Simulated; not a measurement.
# F6CsBr, BLYP: a self-consistent calculation at fixed positions

Program: an electronic-structure code (development build), plane waves with its own PAW datasets. The cell is strained, with displaced atoms. It was generated, and needn't be a real material.

## Input

Lengths are in Å, energies in eV and positions fractional. Keys for the starting density, mixing and convergence are left out.

```yaml
crystal:
  lattice:
    - [5.257814, -0.009116, 0.000805]
    - [-0.604346, 5.20299, 0.002447]
    - [-0.593339, -0.660614, 5.157945]
  atoms:
    - { symbol: F, position: [0.087517, 0.789189, 0.70059] }
    - { symbol: F, position: [0.690521, 0.083365, 0.803129] }
    - { symbol: F, position: [0.816445, 0.706983, 0.092147] }
    - { symbol: F, position: [0.956439, 0.210227, 0.311198] }
    - { symbol: F, position: [0.280406, 0.94103, 0.197527] }
    - { symbol: F, position: [0.194108, 0.286201, 0.911672] }
    - { symbol: Cs, position: [0.510012, 0.474887, 0.487476] }
    - { symbol: Br, position: [0.9842, 0.009467, 0.990425] }
kpoints:
  mp_grid: { grid: [4, 4, 4], shift: [0.0, 0.0, 0.0] }
magnetization:
  spin_polarized: false
scf:
  occupations: { method: fermi_dirac }
  lower_state_search: "off"
hamiltonian:
  pseudopotentials: { kind: paw }
  xc: blyp
basis:
  ecutwfc: 420
```

## Result

- Free energy: -13343.8209 eV per cell, -1667.9776 eV per atom (its zero depends on the PAW datasets)
- Energy extrapolated to zero smearing: -13343.8209 eV per cell
- Valence electrons: 58
- k-points at the start of the run: 36
- Spin: not polarised

Electrons near each atom are the smooth valence density's integral over a sphere (radii in Å: F 0.96, Cs 1.40, Br 1.40). The spheres may overlap, only waves up to 11 Å⁻¹ are summed, and the values aren't ionic charges.

| Atom | Electrons |
|---|---|
| F 1 | 6.62 |
| F 2 | 6.68 |
| F 3 | 6.67 |
| F 4 | 6.65 |
| F 5 | 6.67 |
| F 6 | 6.69 |
| Cs 7 | 6.69 |
| Br 8 | 7.15 |

Long-wave Fourier components of the smooth valence density, as its integral over the cell times exp(-iG·r), in electrons:

| h k l | d, Å | Re | Im |
|---|---|---|---|
| 1 0 0 | 5.179 | 11.7 | -1.34 |
| 0 1 0 | 5.160 | 10.3 | -2.09 |
| 0 0 1 | 5.158 | 9.33 | -0.19 |
| 1 -1 0 | 3.922 | 7.72 | -2.13 |
| 1 0 -1 | 3.913 | 7.32 | 1.30 |
| 0 1 -1 | 3.904 | 7.80 | 0.18 |
| 1 0 1 | 3.442 | 5.33 | -1.06 |
| 0 1 1 | 3.437 | 6.83 | 0.72 |
| 1 1 0 | 3.437 | 4.19 | -0.34 |
| 1 -1 -1 | 3.123 | 6.08 | 2.67 |
| 1 -1 1 | 3.122 | 3.85 | -2.86 |
| 1 1 -1 | 3.113 | 5.97 | -0.52 |
| 1 1 1 | 2.660 | -26.5 | 1.53 |
| 2 0 0 | 2.589 | -5.14 | -2.80 |

This state isn't known to be the ground state.
